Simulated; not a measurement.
# Mg3Cd2As4, PBEsol with spin-orbit coupling: a self-consistent calculation at fixed positions

Program: an electronic-structure code (development build), plane waves with its own PAW datasets. The cell is a known structure type with other elements put in, at an estimated volume. It was generated, and needn't be a real material.

## Input

Lengths are in Å, energies in eV and positions fractional. Keys for the starting density, mixing and convergence are left out.

```yaml
crystal:
  lattice:
    - [0.0, 4.133599, 0.0]
    - [7.665496, -2.0668, 0.0]
    - [2.487669, 0.0, -6.061937]
  atoms:
    - { symbol: Mg, position: [0.14204, 0.28408, 0.42266] }
    - { symbol: Mg, position: [0.85796, 0.71592, 0.57734] }
    - { symbol: Mg, position: [0.0, 0.0, 0.0] }
    - { symbol: Cd, position: [0.33048, 0.66096, 0.97133] }
    - { symbol: Cd, position: [0.66952, 0.33904, 0.02867] }
    - { symbol: As, position: [0.20742, 0.41484, 0.80824] }
    - { symbol: As, position: [0.79258, 0.58516, 0.19176] }
    - { symbol: As, position: [0.49436, 0.98872, 0.67463] }
    - { symbol: As, position: [0.50564, 0.01128, 0.32537] }
kpoints:
  mp_grid: { grid: [5, 3, 3], shift: [0.5, 0.0, 0.0] }
magnetization:
  noncollinear: true
  spin_orbit: true
scf:
  occupations: { method: cold, width: 0.1853 }
hamiltonian:
  pseudopotentials: { kind: paw_fr }
  xc: pbesol
basis:
  ecutwfc: 420
```

## Result

- Free energy: -41361.9344 eV per cell, -4595.7705 eV per atom (its zero depends on the PAW datasets)
- Energy extrapolated to zero smearing: -41361.9326 eV per cell
- Valence electrons: 130
- k-points at the start of the run: 23
- Spin: spinor wavefunctions, with every site's spin moment under 0.01 μB

Electrons near each atom are the smooth valence density's integral over a sphere (radii in Å: Mg 1.40, Cd 1.40, As 1.40). The spheres may overlap, only waves up to 11 Å⁻¹ are summed, and the values aren't ionic charges.

| Atom | Electrons |
|---|---|
| Mg 1 | 8.69 |
| Mg 2 | 8.69 |
| Mg 3 | 8.74 |
| Cd 4 | 19.16 |
| Cd 5 | 19.16 |
| As 6 | 14.31 |
| As 7 | 14.31 |
| As 8 | 14.28 |
| As 9 | 14.28 |

Long-wave Fourier components of the smooth valence density, as its integral over the cell times exp(-iG·r), in electrons:

| h k l | d, Å | Re | Im |
|---|---|---|---|
| 0 1 0 | 7.092 | -10.6 | 0.00 |
| 0 0 1 | 6.062 | 25.7 | 0.00 |
| 0 1 1 | 5.829 | -29.0 | 0.00 |
| 1 0 0 | 3.969 | -14.7 | 0.00 |
| 1 -1 0 | 3.969 | -14.7 | 0.00 |
| 0 1 -1 | 3.930 | -21.3 | 0.00 |
| 0 2 1 | 3.742 | -13.3 | 0.00 |
| 0 2 0 | 3.546 | 13.5 | 0.00 |
| 1 0 1 | 3.495 | 17.2 | 0.00 |
| 1 -1 -1 | 3.495 | 17.2 | 0.00 |
| 0 1 2 | 3.272 | 4.12 | 0.00 |
| 1 0 -1 | 3.170 | -21.2 | 0.00 |
| 1 -1 1 | 3.170 | -21.2 | 0.00 |
| 1 1 0 | 3.112 | -13.3 | 0.00 |

This state isn't known to be the ground state.
